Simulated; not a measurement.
# SbBr6Rb2, r2SCAN: a self-consistent calculation at fixed positions

Program: an electronic-structure code (development build), plane waves with its own PAW datasets. The cell is a known structure type with other elements put in, at an estimated volume. It was generated, and needn't be a real material.

## Input

Lengths are in Å, energies in eV and positions fractional. Keys for the starting density, mixing and convergence are left out.

```yaml
crystal:
  lattice:
    - [0.0, 5.189844, 5.189844]
    - [5.189844, 0.0, 5.189844]
    - [5.189844, 5.189844, 0.0]
  atoms:
    - { symbol: Sb, position: [0.0, 0.0, 0.0] }
    - { symbol: Br, position: [0.7603, 0.2397, 0.2397] }
    - { symbol: Br, position: [0.2397, 0.7603, 0.2397] }
    - { symbol: Br, position: [0.2397, 0.7603, 0.7603] }
    - { symbol: Br, position: [0.7603, 0.2397, 0.7603] }
    - { symbol: Br, position: [0.2397, 0.2397, 0.7603] }
    - { symbol: Br, position: [0.7603, 0.7603, 0.2397] }
    - { symbol: Rb, position: [0.25, 0.25, 0.25] }
    - { symbol: Rb, position: [0.75, 0.75, 0.75] }
kpoints:
  mp_grid: { grid: [3, 3, 3], shift: [0.0, 0.0, 0.0] }
magnetization:
  spin_polarized: false
scf:
  occupations: { method: cold, width: 0.0618 }
  lower_state_search: "off"
hamiltonian:
  pseudopotentials: { kind: paw }
  xc: r2scan
basis:
  ecutwfc: 500
```

## Result

- Free energy: -29822.3295 eV per cell, -3313.5922 eV per atom (its zero depends on the PAW datasets)
- Energy extrapolated to zero smearing: -29822.3287 eV per cell
- Valence electrons: 75
- k-points at the start of the run: 4
- Spin: not polarised

Electrons near each atom are the smooth valence density's integral over a sphere (radii in Å: Sb 1.40, Br 1.40, Rb 1.40). The spheres may overlap, only waves up to 11 Å⁻¹ are summed, and the values aren't ionic charges.

| Atom | Electrons |
|---|---|
| Sb 1 | 13.36 |
| Br 2 | 6.19 |
| Br 3 | 6.19 |
| Br 4 | 6.19 |
| Br 5 | 6.19 |
| Br 6 | 6.19 |
| Br 7 | 6.19 |
| Rb 8 | 7.44 |
| Rb 9 | 7.44 |

Long-wave Fourier components of the smooth valence density, as its integral over the cell times exp(-iG·r), in electrons:

| h k l | d, Å | Re | Im |
|---|---|---|---|
| 0 0 1 | 5.993 | 14.8 | 0.00 |
| 0 1 0 | 5.993 | 14.8 | 0.00 |
| 1 0 0 | 5.993 | 14.8 | 0.00 |
| 1 1 1 | 5.993 | 14.8 | 0.00 |
| 0 1 1 | 5.190 | 9.40 | 0.00 |
| 1 0 1 | 5.190 | 9.40 | 0.00 |
| 1 1 0 | 5.190 | 9.40 | 0.00 |
| 1 1 2 | 3.670 | 12.7 | 0.00 |
| 1 -1 0 | 3.670 | 12.7 | 0.00 |
| 0 1 -1 | 3.670 | 12.7 | 0.00 |
| 1 0 -1 | 3.670 | 12.7 | 0.00 |
| 1 2 1 | 3.670 | 12.7 | 0.00 |
| 2 1 1 | 3.670 | 12.7 | 0.00 |
| 0 2 1 | 3.130 | 8.65 | 0.00 |

This state isn't known to be the ground state.
